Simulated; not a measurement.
# Pr2O2ReBr, r2SCAN: a self-consistent calculation at fixed positions

Program: an electronic-structure code (development build), plane waves with its own PAW datasets. The cell is a crystal's, with a point defect. It was generated, and needn't be a real material.

## Input

Lengths are in Å, energies in eV and positions fractional. Keys for the starting density, mixing and convergence are left out.

```yaml
crystal:
  lattice:
    - [3.757209, 0.013482, -0.083044]
    - [0.013482, 3.783286, 0.034815]
    - [-0.152463, 0.063918, 7.003666]
  atoms:
    - { symbol: Pr, position: [0.182029, 0.265449, 0.17356] }
    - { symbol: Pr, position: [0.786631, 0.821772, 0.831575] }
    - { symbol: O, position: [0.67856, 0.259717, 0.024613] }
    - { symbol: O, position: [0.247634, 0.750209, 0.989121] }
    - { symbol: Re, position: [0.20487, 0.296181, 0.611895] }
    - { symbol: Br, position: [0.773104, 0.716408, 0.346049] }
kpoints:
  mp_grid: { grid: [5, 5, 3], shift: [0.5, 0.5, 0.5] }
magnetization:
  spin_polarized: false
scf:
  occupations: { method: fermi_dirac, width: 0.0305 }
  lower_state_search: standard
hamiltonian:
  pseudopotentials: { kind: paw }
  xc: r2scan
basis:
  ecutwfc: 500
```

## Result

- Free energy: -28708.5824 eV per cell, -4784.7637 eV per atom (its zero depends on the PAW datasets)
- Energy extrapolated to zero smearing: -28708.5618 eV per cell
- Valence electrons: 60
- k-points at the start of the run: 38
- Spin: not polarised

Electrons near each atom are the smooth valence density's integral over a sphere (radii in Å: Pr 1.40, O 0.95, Re 1.40, Br 1.40). The spheres may overlap, only waves up to 11 Å⁻¹ are summed, and the values aren't ionic charges.

| Atom | Electrons |
|---|---|
| Pr 1 | 10.83 |
| Pr 2 | 10.81 |
| O 3 | 5.83 |
| O 4 | 5.84 |
| Re 5 | 13.44 |
| Br 6 | 6.32 |

Long-wave Fourier components of the smooth valence density, as its integral over the cell times exp(-iG·r), in electrons:

| h k l | d, Å | Re | Im |
|---|---|---|---|
| 0 0 1 | 6.998 | 8.14 | 3.19 |
| 0 1 0 | 3.783 | -1.49 | -6.62 |
| 1 0 0 | 3.754 | 6.07 | -5.85 |
| 0 0 2 | 3.499 | 2.11 | -6.69 |
| 1 0 -1 | 3.371 | -1.04 | 4.23 |
| 0 1 1 | 3.354 | -0.20 | 6.81 |
| 0 1 -1 | 3.302 | 6.48 | 2.79 |
| 1 0 1 | 3.249 | -3.34 | 5.09 |
| 1 1 0 | 2.675 | -9.41 | 2.88 |
| 1 -1 0 | 2.655 | 8.72 | 4.36 |
| 1 0 -2 | 2.618 | 10.8 | -0.63 |
| 0 1 2 | 2.593 | -18.3 | 2.42 |
| 0 1 -2 | 2.545 | 15.6 | -4.63 |
| 1 -1 -1 | 2.519 | -6.96 | -5.63 |

This state isn't known to be the ground state.
